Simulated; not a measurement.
# Tl3AsSe3, PBE: a self-consistent calculation at fixed positions

Program: an electronic-structure code (development build), plane waves with its own PAW datasets. The cell is a known structure type with other elements put in, then strained and with its atoms displaced. It was generated, and needn't be a real material.

## Input

Lengths are in Å, energies in eV and positions fractional. Keys for the starting density, mixing and convergence are left out.

```yaml
crystal:
  lattice:
    - [6.18008, 0.035764, -0.028014]
    - [-1.655575, 5.715431, -0.013548]
    - [-1.727889, -2.184275, 5.487226]
  atoms:
    - { symbol: Tl, position: [0.002791, 0.007901, 0.614349] }
    - { symbol: Tl, position: [0.621604, 0.95377, 0.014868] }
    - { symbol: Tl, position: [0.992913, 0.601117, 0.998732] }
    - { symbol: As, position: [0.458953, 0.444792, 0.460982] }
    - { symbol: Se, position: [0.432141, 0.438372, 0.09251] }
    - { symbol: Se, position: [0.091869, 0.416191, 0.443323] }
    - { symbol: Se, position: [0.419264, 0.072801, 0.418699] }
kpoints:
  mp_grid: { grid: [4, 4, 4], shift: [0.0, 0.0, 0.5] }
magnetization:
  spin_polarized: false
scf:
  occupations: { method: fermi_dirac }
  lower_state_search: "off"
hamiltonian:
  pseudopotentials: { kind: paw }
  xc: pbe
basis:
  ecutwfc: 420
```

## Result

- Free energy: -55596.3098 eV per cell, -7942.3300 eV per atom (its zero depends on the PAW datasets)
- Energy extrapolated to zero smearing: -55596.3088 eV per cell
- Valence electrons: 102
- k-points at the start of the run: 32
- Spin: not polarised

Electrons near each atom are the smooth valence density's integral over a sphere (radii in Å: Tl 1.40, As 1.40, Se 1.40). The spheres may overlap, only waves up to 11 Å⁻¹ are summed, and the values aren't ionic charges.

| Atom | Electrons |
|---|---|
| Tl 1 | 11.21 |
| Tl 2 | 11.18 |
| Tl 3 | 11.18 |
| As 4 | 14.75 |
| Se 5 | 15.14 |
| Se 6 | 15.18 |
| Se 7 | 15.30 |

Long-wave Fourier components of the smooth valence density, as the integral over the cell of the density times exp(-iG·r), in electrons:

| h k l | d, Å | Re | Im |
|---|---|---|---|
| 1 0 0 | 5.483 | -12.6 | -16.1 |
| 0 0 1 | 5.471 | -13.3 | -16.6 |
| 0 1 0 | 5.314 | -12.7 | -14.2 |
| 1 0 -1 | 4.947 | 5.37 | -0.34 |
| 1 -1 0 | 4.835 | 9.52 | 3.06 |
| 0 1 -1 | 4.810 | 3.97 | 7.01 |
| 1 -1 -1 | 3.628 | -5.52 | -0.05 |
| 1 -1 1 | 3.618 | -6.57 | 3.34 |
| 1 1 -1 | 3.613 | -7.12 | 0.53 |
| 1 0 1 | 3.288 | -10.4 | 30.3 |
| 0 1 1 | 3.254 | -10.9 | 27.3 |
| 1 1 0 | 3.251 | -11.9 | 21.3 |
| 2 0 -1 | 2.951 | -15.8 | 3.23 |
| 1 0 -2 | 2.945 | -13.7 | -3.05 |

This state isn't known to be the ground state.
